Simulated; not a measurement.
# VTe, PBE: a self-consistent calculation at fixed positions

Program: an electronic-structure code (development build), plane waves with its own PAW datasets. The cell is a known structure type with other elements put in, at an estimated volume. It was generated, and needn't be a real material.

## Input

Lengths are in Å, energies in eV and positions fractional. Keys for the starting density, mixing and convergence are left out.

```yaml
crystal:
  lattice:
    - [0.0, 2.93963706, 2.93963706]
    - [2.93963706, 0.0, 2.93963706]
    - [2.93963706, 2.93963706, 0.0]
  atoms:
    - { symbol: V, position: [0.0, 0.0, 0.0], spin: 3.0 }
    - { symbol: Te, position: [0.5, 0.5, 0.5] }
kpoints:
  mp_grid: { grid: [5, 5, 5], shift: [0.0, 0.0, 0.0] }
magnetization:
  spin_polarized: true
scf:
  occupations: { method: fermi_dirac, width: 0.0233 }
hamiltonian:
  pseudopotentials: { kind: paw }
  xc: pbe
basis:
  ecutwfc: 420
```

## Result

- Free energy: -9892.2821 eV per cell, -4946.1410 eV per atom (its zero depends on the PAW datasets)
- Energy extrapolated to zero smearing: -9892.2810 eV per cell
- Valence electrons: 29
- k-points at the start of the run: 10
- Spin: collinear
- Total spin moment of the cell: about 3.0 μB

Electrons near each atom are the smooth valence density's integral over a sphere (radii in Å: V 1.40, Te 1.40). The spheres may overlap, only waves up to 11 Å⁻¹ are summed, and the values aren't ionic charges. The spin moments are the program's own, from other spheres that don't overlap.

| Atom | Electrons | Spin moment, μB |
|---|---|---|
| V 1 | 11.77 | 2.73 |
| Te 2 | 14.19 | -0.10 |

Long-wave Fourier components of the smooth valence density, as the integral over the cell of the density times exp(-iG·r), in electrons:

| h k l | d, Å | Re | Im |
|---|---|---|---|
| 0 0 1 | 3.394 | -1.35 | 0.00 |
| 0 1 0 | 3.394 | -1.35 | 0.00 |
| 1 0 0 | 3.394 | -1.35 | 0.00 |
| 1 1 1 | 3.394 | -1.35 | 0.00 |
| 0 1 1 | 2.940 | 17.4 | 0.00 |
| 1 0 1 | 2.940 | 17.4 | 0.00 |
| 1 1 0 | 2.940 | 17.4 | 0.00 |
| 0 1 -1 | 2.079 | 12.4 | 0.00 |
| 1 0 -1 | 2.079 | 12.4 | 0.00 |
| 1 1 2 | 2.079 | 12.4 | 0.00 |
| 1 2 1 | 2.079 | 12.4 | 0.00 |
| 1 -1 0 | 2.079 | 12.4 | 0.00 |
| 2 1 1 | 2.079 | 12.4 | 0.00 |
| 0 0 2 | 1.697 | 9.41 | 0.00 |

This state isn't known to be the ground state.
